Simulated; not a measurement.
# PrMn6Ge5Hg, r2SCAN: a self-consistent calculation at fixed positions

Program: an electronic-structure code (development build), plane waves with its own PAW datasets. The cell is a crystal's, with a point defect. It was generated, and needn't be a real material.

## Input

Lengths are in Å, energies in eV and positions fractional. Keys for the starting density, mixing and convergence are left out.

```yaml
crystal:
  lattice:
    - [4.994172, -0.153734, 0.107764]
    - [-2.630224, 4.622505, 9.3e-05]
    - [0.16833, 0.097353, 8.069122]
  atoms:
    - { symbol: Pr, position: [0.002018, 0.985695, 0.030445] }
    - { symbol: Mn, position: [0.542833, 0.018821, 0.261705] }
    - { symbol: Mn, position: [0.452745, 0.458, 0.250625] }
    - { symbol: Mn, position: [0.977028, 0.453661, 0.267286] }
    - { symbol: Mn, position: [0.038016, 0.519586, 0.759472] }
    - { symbol: Mn, position: [0.514611, 0.527506, 0.756703] }
    - { symbol: Mn, position: [0.471512, 0.00355, 0.759155] }
    - { symbol: Ge, position: [0.328164, 0.661754, 0.507217] }
    - { symbol: Ge, position: [0.61754, 0.277787, 0.493634] }
    - { symbol: Hg, position: [0.34427, 0.626044, 0.978272] }
    - { symbol: Ge, position: [0.651035, 0.32361, 0.002933] }
    - { symbol: Ge, position: [0.014209, 0.976762, 0.352667] }
    - { symbol: Ge, position: [0.009405, 0.000814, 0.638046] }
kpoints:
  mp_grid: { grid: [4, 4, 3], shift: [0.0, 0.5, 0.0] }
magnetization:
  spin_polarized: false
scf:
  occupations: { method: gaussian, width: 0.0549 }
  lower_state_search: standard
hamiltonian:
  pseudopotentials: { kind: paw }
  xc: r2scan
basis:
  ecutwfc: 500
```

## Result

- Free energy: -65706.9461 eV per cell, -5054.3805 eV per atom (its zero depends on the PAW datasets)
- Energy extrapolated to zero smearing: -65706.9338 eV per cell
- Valence electrons: 193
- k-points at the start of the run: 24
- Spin: not polarised

Electrons near each atom are the smooth valence density's integral over a sphere (radii in Å: Pr 1.40, Mn 1.40, Ge 1.40, Hg 1.40). The spheres may overlap, only waves up to 11 Å⁻¹ are summed, and the values aren't ionic charges.

| Atom | Electrons |
|---|---|
| Pr 1 | 10.70 |
| Mn 2 | 15.14 |
| Mn 3 | 15.03 |
| Mn 4 | 15.07 |
| Mn 5 | 15.17 |
| Mn 6 | 15.35 |
| Mn 7 | 14.99 |
| Ge 8 | 13.29 |
| Ge 9 | 13.37 |
| Hg 10 | 19.50 |
| Ge 11 | 13.46 |
| Ge 12 | 13.38 |
| Ge 13 | 13.17 |

Long-wave Fourier components of the smooth valence density, as its integral over the cell times exp(-iG·r), in electrons:

| h k l | d, Å | Re | Im |
|---|---|---|---|
| 0 0 1 | 8.062 | -0.29 | -0.24 |
| 0 1 0 | 4.538 | -16.8 | -3.16 |
| 1 -1 0 | 4.485 | -13.7 | 5.48 |
| 1 0 0 | 4.261 | -22.1 | -10.4 |
| 0 0 2 | 4.031 | -21.8 | 8.65 |
| 0 1 1 | 3.999 | -26.4 | -1.37 |
| 1 -1 1 | 3.964 | -2.23 | 3.31 |
| 0 1 -1 | 3.912 | -1.55 | 6.44 |
| 1 -1 -1 | 3.876 | -0.80 | 7.29 |
| 1 0 1 | 3.846 | -0.95 | -4.36 |
| 1 0 -1 | 3.692 | -15.8 | 2.86 |
| 0 1 2 | 3.053 | -0.69 | -3.26 |
| 1 -1 2 | 3.038 | 2.74 | -8.19 |
| 1 0 2 | 3.003 | -1.06 | -5.97 |

This state isn't known to be the ground state.
